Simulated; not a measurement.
# B2Se4Hg, PBE: a self-consistent calculation at fixed positions

Program: an electronic-structure code (development build), plane waves with its own PAW datasets. The cell is a known structure type with other elements put in, then strained and with its atoms displaced. It was generated, and needn't be a real material.

## Input

Lengths are in Å, energies in eV and positions fractional. Keys for the starting density, mixing and convergence are left out.

```yaml
crystal:
  lattice:
    - [-0.057064, 5.505662, 0.044616]
    - [5.564004, -0.057064, 0.035045]
    - [2.720418, 2.68222, -5.058085]
  atoms:
    - { symbol: B, position: [0.748546, 0.234372, 0.51172] }
    - { symbol: Se, position: [0.390337, 0.391596, 0.740268] }
    - { symbol: Se, position: [0.6091, 0.146138, 0.252073] }
    - { symbol: Se, position: [0.913892, 0.874433, 0.735291] }
    - { symbol: Se, position: [0.129925, 0.614221, 0.247584] }
    - { symbol: B, position: [0.495817, 0.526139, 0.990449] }
    - { symbol: Hg, position: [0.023382, 0.012552, 0.982465] }
kpoints:
  mp_grid: { grid: [4, 4, 4], shift: [0.5, 0.0, 0.0] }
magnetization:
  spin_polarized: false
scf:
  occupations: { method: gaussian, width: 0.2958 }
  lower_state_search: "off"
hamiltonian:
  pseudopotentials: { kind: paw }
  xc: pbe
basis:
  ecutwfc: 420
```

## Result

- Free energy: -35998.5211 eV per cell, -5142.6459 eV per atom (its zero depends on the PAW datasets)
- Energy extrapolated to zero smearing: -35998.5210 eV per cell
- Valence electrons: 90
- k-points at the start of the run: 32
- Spin: not polarised

Electrons near each atom are the smooth valence density's integral over a sphere (radii in Å: B 1.15, Se 1.40, Hg 1.40). The spheres may overlap, only waves up to 11 Å⁻¹ are summed, and the values aren't ionic charges.

| Atom | Electrons |
|---|---|
| B 1 | 2.28 |
| Se 2 | 15.11 |
| Se 3 | 14.97 |
| Se 4 | 15.11 |
| Se 5 | 15.08 |
| B 6 | 2.33 |
| Hg 7 | 19.09 |

Long-wave Fourier components of the smooth valence density, as its integral over the cell times exp(-iG·r), in electrons:

| h k l | d, Å | Re | Im |
|---|---|---|---|
| 0 0 1 | 5.097 | 14.4 | 1.97 |
| 0 1 0 | 4.910 | 11.5 | -3.79 |
| 1 0 0 | 4.877 | 14.0 | -3.32 |
| 0 1 1 | 4.856 | 10.8 | 3.66 |
| 1 0 1 | 4.810 | 14.3 | -0.83 |
| 1 -1 0 | 3.954 | 14.8 | -5.14 |
| 1 1 1 | 3.873 | 14.8 | 1.72 |
| 1 -1 -1 | 3.128 | 12.5 | -45.7 |
| 1 -1 1 | 3.120 | 14.9 | 44.7 |
| 1 1 0 | 3.115 | 20.0 | 40.9 |
| 1 1 2 | 3.053 | 13.9 | -43.9 |
| 0 1 -1 | 2.917 | 12.5 | -1.88 |
| 1 0 -1 | 2.913 | 10.4 | -6.19 |
| 0 1 2 | 2.883 | 14.1 | 1.52 |

This state isn't known to be the ground state.
